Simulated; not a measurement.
# Ga2Na2P4K4, PBE: a self-consistent calculation at fixed positions

Program: an electronic-structure code (development build), plane waves with its own PAW datasets. The cell matches entry 8104512 of the Crystallography Open Database, at 1.002 times its volume per atom.

## Input

Lengths are in Å, energies in eV and positions fractional. Keys for the starting density, mixing and convergence are left out.

```yaml
crystal:
  lattice:
    - [0.0, 0.0, 6.405313]
    - [6.617456, 0.0, 0.0]
    - [3.308728, 7.249882, -3.202657]
  atoms:
    - { symbol: Ga, position: [0.75, 0.5, 1.0] }
    - { symbol: Ga, position: [0.25, 0.5, 0.0] }
    - { symbol: Na, position: [0.25, 0.0, 0.0] }
    - { symbol: Na, position: [0.75, 0.0, 0.0] }
    - { symbol: P, position: [0.59198, 0.60648, 0.18396] }
    - { symbol: P, position: [0.40802, 0.39352, 0.81604] }
    - { symbol: P, position: [0.90802, 0.79044, 0.81604] }
    - { symbol: P, position: [0.09198, 0.20956, 0.18396] }
    - { symbol: K, position: [0.82476, 0.41737, 0.64952] }
    - { symbol: K, position: [0.17524, 0.58263, 0.35048] }
    - { symbol: K, position: [0.67524, 0.06689, 0.35048] }
    - { symbol: K, position: [0.32476, 0.93311, 0.64952] }
kpoints:
  mp_grid: { grid: [3, 3, 3], shift: [0.0, 0.0, 0.0] }
magnetization:
  spin_polarized: false
scf:
  occupations: { method: fermi_dirac }
  lower_state_search: "off"
hamiltonian:
  pseudopotentials: { kind: paw }
  xc: pbe
basis:
  ecutwfc: 420
```

## Result

- Free energy: -19718.4296 eV per cell, -1643.2025 eV per atom (its zero depends on the PAW datasets)
- Energy extrapolated to zero smearing: -19718.4292 eV per cell
- Valence electrons: 100
- k-points at the start of the run: 8
- Spin: not polarised

Electrons near each atom are the smooth valence density's integral over a sphere (radii in Å: Ga 1.40, Na 1.40, P 1.39, K 1.40). The spheres may overlap, only waves up to 11 Å⁻¹ are summed, and the values aren't ionic charges.

| Atom | Electrons |
|---|---|
| Ga 1 | 12.10 |
| Ga 2 | 12.10 |
| Na 3 | 8.35 |
| Na 4 | 8.35 |
| P 5 | 4.47 |
| P 6 | 4.47 |
| P 7 | 4.47 |
| P 8 | 4.47 |
| K 9 | 7.83 |
| K 10 | 7.83 |
| K 11 | 7.83 |
| K 12 | 7.83 |

Long-wave Fourier components of the smooth valence density, as its integral over the cell times exp(-iG·r), in electrons:

| h k l | d, Å | Re | Im |
|---|---|---|---|
| 0 0 1 | 7.250 | 29.3 | 0.00 |
| 0 1 0 | 6.020 | -10.7 | 0.00 |
| 0 1 1 | 6.020 | -10.7 | 0.00 |
| 0 1 2 | 3.903 | -6.10 | 0.00 |
| 0 1 -1 | 3.903 | -6.10 | 0.00 |
| 1 1 1 | 3.886 | 9.59 | 0.00 |
| 1 1 -1 | 3.886 | -9.59 | 0.00 |
| 1 -1 0 | 3.886 | -9.59 | 0.00 |
| 1 -1 -2 | 3.886 | 9.59 | 0.00 |
| 0 0 2 | 3.625 | 19.9 | 0.00 |
| 0 2 1 | 3.309 | 3.91 | 0.00 |
| 2 0 -1 | 3.203 | -2.30 | 0.00 |
| 0 2 0 | 3.010 | 41.0 | 0.00 |
| 0 2 2 | 3.010 | 41.0 | 0.00 |

This state isn't known to be the ground state.
